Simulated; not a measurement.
# Ge2NdIr3, PBE: a self-consistent calculation at fixed positions

Program: an electronic-structure code (development build), plane waves with its own PAW datasets. The cell is a known structure type with other elements put in, then strained and with its atoms displaced. It was generated, and needn't be a real material.

## Input

Lengths are in Å, energies in eV and positions fractional. Keys for the starting density, mixing and convergence are left out.

```yaml
crystal:
  lattice:
    - [3.006272, 5.2163, -0.069716]
    - [2.926616, -5.170259, -0.167246]
    - [0.157631, -0.031986, -3.452955]
  atoms:
    - { symbol: Ge, position: [0.345524, 0.693669, 0.037791], spin: 0.0 }
    - { symbol: Ge, position: [0.673111, 0.363245, 0.974366], spin: 0.0 }
    - { symbol: Nd, position: [0.020844, 0.978144, 0.006679], spin: 3.0 }
    - { symbol: Ir, position: [0.511432, 0.013312, 0.53472], spin: 1.0 }
    - { symbol: Ir, position: [0.043221, 0.540749, 0.521624], spin: 1.0 }
    - { symbol: Ir, position: [0.502542, 0.477343, 0.479024], spin: 1.0 }
kpoints:
  mp_grid: { grid: [4, 4, 5], shift: [0.0, 0.0, 0.5] }
magnetization:
  spin_polarized: true
scf:
  occupations: { method: fermi_dirac }
hamiltonian:
  pseudopotentials: { kind: paw }
  xc: pbe
basis:
  ecutwfc: 420
```

## Result

- Free energy: -51728.1418 eV per cell, -8621.3570 eV per atom (its zero depends on the PAW datasets)
- Energy extrapolated to zero smearing: -51728.0570 eV per cell
- Valence electrons: 93
- k-points at the start of the run: 42
- Spin: collinear
- Total spin moment of the cell: about 3.4 μB

Electrons near each atom are the smooth valence density's integral over a sphere (radii in Å: Ge 1.40, Nd 1.40, Ir 1.40). The spheres may overlap, only waves up to 11 Å⁻¹ are summed, and the values aren't ionic charges. The spin moments are the program's own, from other spheres that don't overlap.

| Atom | Electrons | Spin moment, μB |
|---|---|---|
| Ge 1 | 13.98 | 0.00 |
| Ge 2 | 13.90 | 0.00 |
| Nd 3 | 11.54 | 3.33 |
| Ir 4 | 16.24 | -0.02 |
| Ir 5 | 16.25 | -0.03 |
| Ir 6 | 16.23 | -0.02 |

Long-wave Fourier components of the smooth valence density, as its integral over the cell times exp(-iG·r), in electrons:

| h k l | d, Å | Re | Im |
|---|---|---|---|
| 1 -1 0 | 5.192 | -15.6 | -6.37 |
| 1 0 0 | 5.177 | -16.6 | -3.22 |
| 0 1 0 | 5.103 | -15.2 | 4.00 |
| 0 0 1 | 3.443 | -5.25 | 1.39 |
| 2 -1 0 | 3.009 | 15.7 | 2.69 |
| 0 1 1 | 2.972 | 9.54 | 3.87 |
| 1 -2 0 | 2.966 | 14.4 | 7.50 |
| 1 1 0 | 2.958 | 16.4 | 3.30 |
| 1 0 1 | 2.957 | 3.60 | 2.37 |
| 1 -1 -1 | 2.896 | 3.79 | 2.85 |
| 1 -1 1 | 2.844 | 9.49 | -5.46 |
| 1 0 -1 | 2.785 | 8.81 | 0.86 |
| 0 1 -1 | 2.750 | 2.68 | 0.48 |
| 2 -2 0 | 2.596 | 20.2 | -7.86 |

This state isn't known to be the ground state. An open f shell has many self-consistent states, and a run often ends in a higher one.
